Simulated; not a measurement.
# Ni4Sb2Te4, PBE: a self-consistent calculation at fixed positions

Program: an electronic-structure code (development build), plane waves with its own PAW datasets. The cell matches entry 9010633 of the Crystallography Open Database, at 0.976 times its volume per atom.

## Input

Lengths are in Å, energies in eV and positions fractional. Keys for the starting density, mixing and convergence are left out.

```yaml
crystal:
  lattice:
    - [1.938731, 3.357978, 0.0]
    - [-1.938731, 3.357978, 0.0]
    - [0.0, 0.0, 15.555479]
  atoms:
    - { symbol: Ni, position: [0.0, 0.0, 0.1657] }
    - { symbol: Ni, position: [0.0, 0.0, 0.6657] }
    - { symbol: Ni, position: [0.0, 0.0, 0.3343] }
    - { symbol: Ni, position: [0.0, 0.0, 0.8343] }
    - { symbol: Sb, position: [0.33333, 0.33334, 0.25] }
    - { symbol: Sb, position: [0.66666, 0.66667, 0.75] }
    - { symbol: Te, position: [0.33333, 0.33334, 0.58704] }
    - { symbol: Te, position: [0.66666, 0.66667, 0.08704] }
    - { symbol: Te, position: [0.33333, 0.33334, 0.91296] }
    - { symbol: Te, position: [0.66667, 0.66667, 0.41296] }
kpoints:
  mp_grid: { grid: [5, 5, 2], shift: [0.0, 0.0, 0.5] }
magnetization:
  spin_polarized: false
scf:
  occupations: { method: cold, width: 0.0697 }
  lower_state_search: "off"
hamiltonian:
  pseudopotentials: { kind: paw }
  xc: pbe
basis:
  ecutwfc: 420
```

## Result

- Free energy: -64250.0869 eV per cell, -6425.0087 eV per atom (its zero depends on the PAW datasets)
- Energy extrapolated to zero smearing: -64250.0886 eV per cell
- Valence electrons: 166
- k-points at the start of the run: 5
- Spin: not polarised

Electrons near each atom are the smooth valence density's integral over a sphere (radii in Å: Ni 1.38, Sb 1.40, Te 1.40). The spheres may overlap, only waves up to 11 Å⁻¹ are summed, and the values aren't ionic charges.

| Atom | Electrons |
|---|---|
| Ni 1 | 17.96 |
| Ni 2 | 17.96 |
| Ni 3 | 17.96 |
| Ni 4 | 17.96 |
| Sb 5 | 13.27 |
| Sb 6 | 13.27 |
| Te 7 | 14.14 |
| Te 8 | 14.14 |
| Te 9 | 14.14 |
| Te 10 | 14.14 |

Long-wave Fourier components of the smooth valence density, as its integral over the cell times exp(-iG·r), in electrons:

| h k l | d, Å | Re | Im |
|---|---|---|---|
| 0 0 2 | 7.778 | -34.1 | 0.00 |
| 0 0 4 | 3.889 | -36.4 | 0.00 |
| 0 1 0 | 3.358 | 27.2 | 0.00 |
| 1 0 0 | 3.358 | 27.2 | 0.00 |
| 1 1 0 | 3.358 | 27.2 | 0.00 |
| 0 1 1 | 3.282 | 1.72 | 0.00 |
| 0 1 -1 | 3.282 | -1.72 | 0.00 |
| 1 0 1 | 3.282 | 1.72 | 0.00 |
| 1 0 -1 | 3.282 | -1.72 | 0.00 |
| 1 1 1 | 3.282 | -1.72 | 0.00 |
| 1 1 -1 | 3.282 | 1.72 | 0.00 |
| 0 1 2 | 3.083 | -26.8 | 0.00 |
| 0 1 -2 | 3.083 | -26.8 | 0.00 |
| 1 0 2 | 3.083 | -26.8 | 0.00 |

This state isn't known to be the ground state.
